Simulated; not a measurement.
# V2ZrSi2, PBE0: a self-consistent calculation at fixed positions

Program: an electronic-structure code (development build), plane waves with its own PAW datasets. The cell is a crystal's, with a point defect. It was generated, and needn't be a real material.

## Input

Lengths are in Å, energies in eV and positions fractional. Keys for the starting density, mixing and convergence are left out.

```yaml
crystal:
  lattice:
    - [3.753059, -0.07278, 0.127718]
    - [-0.07278, 3.875329, 0.072013]
    - [0.249284, 0.140557, 6.841022]
  atoms:
    - { symbol: V, position: [0.010495, 0.02946, 0.012642] }
    - { symbol: V, position: [0.523553, 0.48333, 0.018815] }
    - { symbol: Zr, position: [0.535298, 0.945599, 0.642305] }
    - { symbol: Si, position: [0.472101, 0.992856, 0.250751] }
    - { symbol: Si, position: [0.001352, 0.486585, 0.749126] }
kpoints:
  mp_grid: { grid: [3, 3, 2], shift: [0, 0, 0] }
magnetization:
  spin_polarized: false
scf:
  occupations: { method: fermi_dirac }
hamiltonian:
  pseudopotentials: { kind: paw }
  xc: pbe0
basis:
  ecutwfc: 420
```

## Result

The hybrid ran on the mesh above. Its free energy and density were then corrected to a 5×5×3 mesh, by adding the change that a PBE run showed between the two meshes.

- Free energy: -11280.6013 eV per cell, -2256.1203 eV per atom (its zero depends on the PAW datasets)
- Valence electrons: 46
- k-points at the start of the run: 10
- Spin: not polarised

Electrons near each atom are the smooth valence density's integral over a sphere (radii in Å: V 1.40, Zr 1.40, Si 1.40). The spheres may overlap, only waves up to 11 Å⁻¹ are summed, and the values aren't ionic charges.

| Atom | Electrons |
|---|---|
| V 1 | 12.28 |
| V 2 | 12.27 |
| Zr 3 | 9.91 |
| Si 4 | 3.46 |
| Si 5 | 3.61 |

Long-wave Fourier components of the smooth valence density, as its integral over the cell times exp(-iG·r), in electrons:

| h k l | d, Å | Re | Im |
|---|---|---|---|
| 0 0 1 | 6.824 | 17.0 | 5.59 |
| 0 1 0 | 3.871 | 6.87 | -0.40 |
| 1 0 0 | 3.744 | -6.95 | 2.06 |
| 0 1 1 | 3.428 | -5.83 | -1.77 |
| 0 0 2 | 3.412 | 13.2 | -9.95 |
| 1 0 1 | 3.386 | 2.80 | -1.98 |
| 0 1 -1 | 3.309 | -1.98 | -6.39 |
| 1 0 -1 | 3.188 | 5.07 | 1.85 |
| 1 -1 0 | 2.747 | 8.94 | 1.71 |
| 1 1 0 | 2.638 | 8.15 | -3.01 |
| 1 0 2 | 2.617 | 2.33 | 5.64 |
| 0 1 2 | 2.614 | 0.29 | -6.50 |
| 1 -1 1 | 2.569 | 14.5 | -6.98 |
| 1 1 1 | 2.528 | 17.1 | -6.66 |

This state isn't known to be the ground state.
